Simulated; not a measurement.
# Sb2Be2Ca2, r2SCAN: a self-consistent calculation at fixed positions

Program: an electronic-structure code (development build), plane waves with its own PAW datasets. The cell is a known structure type with other elements put in, at an estimated volume, with no exact symmetry. It was generated, and needn't be a real material.

## Input

Lengths are in Å, energies in eV and positions fractional. Keys for the starting density, mixing and convergence are left out.

```yaml
crystal:
  lattice:
    - [4.27565468, -0.09489708, 0.03332422]
    - [-2.22001026, 3.72963491, -0.02117956]
    - [0.07494641, -0.01173273, 9.80935854]
  atoms:
    - { symbol: Sb, position: [0.243563, 0.633099, 0.258166] }
    - { symbol: Sb, position: [0.717693, 0.37489, 0.732861] }
    - { symbol: Be, position: [0.246033, 0.619954, 0.713375] }
    - { symbol: Be, position: [0.673188, 0.2831, 0.254378] }
    - { symbol: Ca, position: [0.01292, 0.05328, 0.02518] }
    - { symbol: Ca, position: [0.049645, 0.065225, 0.483563] }
kpoints:
  mp_grid: { grid: [5, 5, 2], shift: [0.5, 0.5, 0.0] }
magnetization:
  spin_polarized: false
scf:
  occupations: { method: methfessel_paxton, width: 0.0401 }
  lower_state_search: "off"
hamiltonian:
  pseudopotentials: { kind: paw }
  xc: r2scan
basis:
  ecutwfc: 500
```

## Result

- Free energy: -16828.4736 eV per cell, -2804.7456 eV per atom (its zero depends on the PAW datasets)
- Energy extrapolated to zero smearing: -16828.4736 eV per cell
- Valence electrons: 54
- k-points at the start of the run: 26
- Spin: not polarised

Electrons near each atom are the smooth valence density's integral over a sphere (radii in Å: Sb 1.40, Be 1.31, Ca 1.40). The spheres may overlap, only waves up to 11 Å⁻¹ are summed, and the values aren't ionic charges.

| Atom | Electrons |
|---|---|
| Sb 1 | 13.39 |
| Sb 2 | 13.37 |
| Be 3 | 2.14 |
| Be 4 | 2.03 |
| Ca 5 | 8.32 |
| Ca 6 | 8.38 |

Long-wave Fourier components of the smooth valence density, as its integral over the cell times exp(-iG·r), in electrons:

| h k l | d, Å | Re | Im |
|---|---|---|---|
| 0 0 1 | 9.809 | -2.80 | -2.52 |
| 0 0 2 | 4.904 | -11.5 | -2.69 |
| 1 -1 0 | 3.768 | -2.50 | 0.27 |
| 0 1 0 | 3.679 | -3.20 | -4.68 |
| 1 0 0 | 3.625 | 10.4 | -2.74 |
| 1 -1 1 | 3.535 | 15.0 | 2.06 |
| 1 -1 -1 | 3.501 | -13.1 | 0.66 |
| 0 1 -1 | 3.447 | -11.1 | 2.89 |
| 0 1 1 | 3.443 | 13.8 | -1.51 |
| 1 0 1 | 3.414 | -17.9 | -2.48 |
| 1 0 -1 | 3.387 | 18.6 | 4.56 |
| 0 0 3 | 3.269 | 4.52 | -4.16 |
| 1 -1 2 | 3.009 | 21.3 | 3.43 |
| 1 -1 -2 | 2.967 | 24.3 | 3.45 |

This state isn't known to be the ground state.
